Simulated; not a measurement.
# Y2As2O8, PBE with spin-orbit coupling: a self-consistent calculation at fixed positions

Program: an electronic-structure code (development build), plane waves with its own PAW datasets. The cell matches entry 1010919 of the Crystallography Open Database, at 1.014 times its volume per atom.

## Input

Lengths are in Å, energies in eV and positions fractional. Keys for the starting density, mixing and convergence are left out.

```yaml
crystal:
  lattice:
    - [-3.460855, 3.460855, 3.148926]
    - [3.460855, -3.460855, 3.148926]
    - [3.460855, 3.460855, -3.148926]
  atoms:
    - { symbol: "Y", position: [0.0, 0.0, 0.0] }
    - { symbol: "Y", position: [0.75, 0.25, 0.5] }
    - { symbol: As, position: [0.5, 0.5, 0.0] }
    - { symbol: As, position: [0.25, 0.75, 0.5] }
    - { symbol: O, position: [0.477, 0.301, 0.176] }
    - { symbol: O, position: [0.051, 0.375, 0.324] }
    - { symbol: O, position: [0.125, 0.301, 0.824] }
    - { symbol: O, position: [0.051, 0.727, 0.676] }
    - { symbol: O, position: [0.273, 0.949, 0.324] }
    - { symbol: O, position: [0.699, 0.523, 0.824] }
    - { symbol: O, position: [0.625, 0.949, 0.676] }
    - { symbol: O, position: [0.699, 0.875, 0.176] }
kpoints:
  mp_grid: { grid: [4, 4, 4], shift: [0.0, 0.0, 0.0] }
magnetization:
  noncollinear: true
  spin_orbit: true
scf:
  occupations: { method: fermi_dirac, width: 0.0112 }
hamiltonian:
  pseudopotentials: { kind: paw_fr }
  xc: pbe
basis:
  ecutwfc: 420
```

## Result

- Free energy: -21958.0276 eV per cell, -1829.8356 eV per atom (its zero depends on the PAW datasets)
- Energy extrapolated to zero smearing: -21958.0276 eV per cell
- Valence electrons: 100
- k-points at the start of the run: 13
- Spin: spinor wavefunctions, with every site's spin moment under 0.01 μB

Electrons near each atom are the smooth valence density's integral over a sphere (radii in Å: Y 1.40, As 1.40, O 0.95). The spheres may overlap, only waves up to 11 Å⁻¹ are summed, and the values aren't ionic charges.

| Atom | Electrons |
|---|---|
| Y 1 | 9.19 |
| Y 2 | 9.19 |
| As 3 | 16.05 |
| As 4 | 16.05 |
| O 5 | 5.79 |
| O 6 | 5.79 |
| O 7 | 5.79 |
| O 8 | 5.79 |
| O 9 | 5.79 |
| O 10 | 5.79 |
| O 11 | 5.79 |
| O 12 | 5.79 |

Long-wave Fourier components of the smooth valence density, as its integral over the cell times exp(-iG·r), in electrons:

| h k l | d, Å | Re | Im |
|---|---|---|---|
| 0 1 0 | 4.658 | -3.68 | 3.68 |
| 0 1 -1 | 4.658 | -3.68 | -3.68 |
| 1 0 0 | 4.658 | -3.68 | -3.68 |
| 1 0 -1 | 4.658 | -3.68 | 3.68 |
| 1 -1 1 | 3.461 | 41.2 | 0.00 |
| 1 -1 -1 | 3.461 | 41.2 | 0.00 |
| 0 1 1 | 2.778 | -12.5 | -12.5 |
| 0 1 -2 | 2.778 | -12.5 | 12.5 |
| 1 0 1 | 2.778 | -12.5 | 12.5 |
| 1 0 -2 | 2.778 | -12.5 | -12.5 |
| 1 -2 1 | 2.778 | -12.5 | -12.5 |
| 2 -1 0 | 2.778 | -12.5 | 12.5 |
| 1 -2 0 | 2.778 | -12.5 | 12.5 |
| 2 -1 -1 | 2.778 | -12.5 | -12.5 |

This state isn't known to be the ground state.
